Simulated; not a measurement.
# O8Ga4Hf4F, r2SCAN: a self-consistent calculation at fixed positions

Program: an electronic-structure code (development build), plane waves with its own PAW datasets. The cell is a crystal's, with a point defect. It was generated, and needn't be a real material.

## Input

Lengths are in Å, energies in eV and positions fractional. Keys for the starting density, mixing and convergence are left out.

```yaml
crystal:
  lattice:
    - [6.353301, 0.017522, 0.118315]
    - [-3.161476, 5.388331, -0.110283]
    - [1.688837, 0.855006, 5.255084]
  atoms:
    - { symbol: O, position: [0.256623, 0.379075, 0.692364] }
    - { symbol: O, position: [0.246293, 0.860209, 0.727966] }
    - { symbol: O, position: [0.762422, 0.389046, 0.757073] }
    - { symbol: O, position: [0.727335, 0.85775, 0.724088] }
    - { symbol: O, position: [0.270646, 0.138151, 0.26343] }
    - { symbol: O, position: [0.244655, 0.636194, 0.249828] }
    - { symbol: O, position: [0.754454, 0.125004, 0.27126] }
    - { symbol: O, position: [0.749384, 0.641968, 0.26396] }
    - { symbol: Ga, position: [0.999493, 0.270161, 0.485311] }
    - { symbol: Ga, position: [0.970126, 0.721569, 0.527204] }
    - { symbol: Ga, position: [0.49309, 0.25823, 0.500103] }
    - { symbol: Ga, position: [0.498874, 0.732656, 0.485196] }
    - { symbol: Hf, position: [0.012863, 0.996897, 0.989575] }
    - { symbol: Hf, position: [0.026297, 0.533841, 0.975404] }
    - { symbol: Hf, position: [0.489038, 0.003979, 0.995951] }
    - { symbol: Hf, position: [0.473743, 0.480706, 0.008979] }
    - { symbol: F, position: [0.579739, 0.017297, 0.605802] }
kpoints:
  mp_grid: { grid: [4, 4, 4], shift: [0.5, 0.0, 0.0] }
magnetization:
  spin_polarized: false
scf:
  occupations: { method: fermi_dirac }
  lower_state_search: "off"
hamiltonian:
  pseudopotentials: { kind: paw }
  xc: r2scan
basis:
  ecutwfc: 500
```

## Result

- Free energy: -83445.9930 eV per cell, -4908.5878 eV per atom (its zero depends on the PAW datasets)
- Energy extrapolated to zero smearing: -83445.8791 eV per cell
- Valence electrons: 211
- k-points at the start of the run: 32
- Spin: not polarised

Electrons near each atom are the smooth valence density's integral over a sphere (radii in Å: O 0.95, Ga 1.40, Hf 1.40, F 0.96). The spheres may overlap, only waves up to 11 Å⁻¹ are summed, and the values aren't ionic charges.

| Atom | Electrons |
|---|---|
| O 1 | 5.77 |
| O 2 | 5.88 |
| O 3 | 5.82 |
| O 4 | 5.76 |
| O 5 | 5.79 |
| O 6 | 5.78 |
| O 7 | 5.75 |
| O 8 | 5.76 |
| Ga 9 | 12.30 |
| Ga 10 | 12.33 |
| Ga 11 | 12.43 |
| Ga 12 | 12.94 |
| Hf 13 | 24.23 |
| Hf 14 | 24.42 |
| Hf 15 | 24.42 |
| Hf 16 | 24.34 |
| F 17 | 7.13 |

Long-wave Fourier components of the smooth valence density, as its integral over the cell times exp(-iG·r), in electrons:

| h k l | d, Å | Re | Im |
|---|---|---|---|
| 1 -1 0 | 5.340 | -5.39 | -1.92 |
| 0 1 0 | 5.335 | 1.00 | 2.52 |
| 0 0 1 | 5.231 | 34.4 | 7.61 |
| 1 0 0 | 5.144 | -6.52 | -6.14 |
| 1 0 1 | 4.545 | 2.57 | -9.33 |
| 1 -1 1 | 4.207 | 4.80 | -14.8 |
| 0 1 1 | 4.054 | -2.52 | 5.13 |
| 0 1 -1 | 3.481 | 3.32 | 0.57 |
| 1 -1 -1 | 3.396 | -0.34 | 0.17 |
| 1 0 -1 | 3.158 | 5.78 | -13.9 |
| 1 -2 0 | 3.122 | -5.78 | 2.81 |
| 2 -1 1 | 3.070 | 5.53 | 4.74 |
| 1 1 1 | 3.008 | 4.86 | 0.27 |
| 2 -1 0 | 3.007 | -0.59 | -5.37 |

This state isn't known to be the ground state.
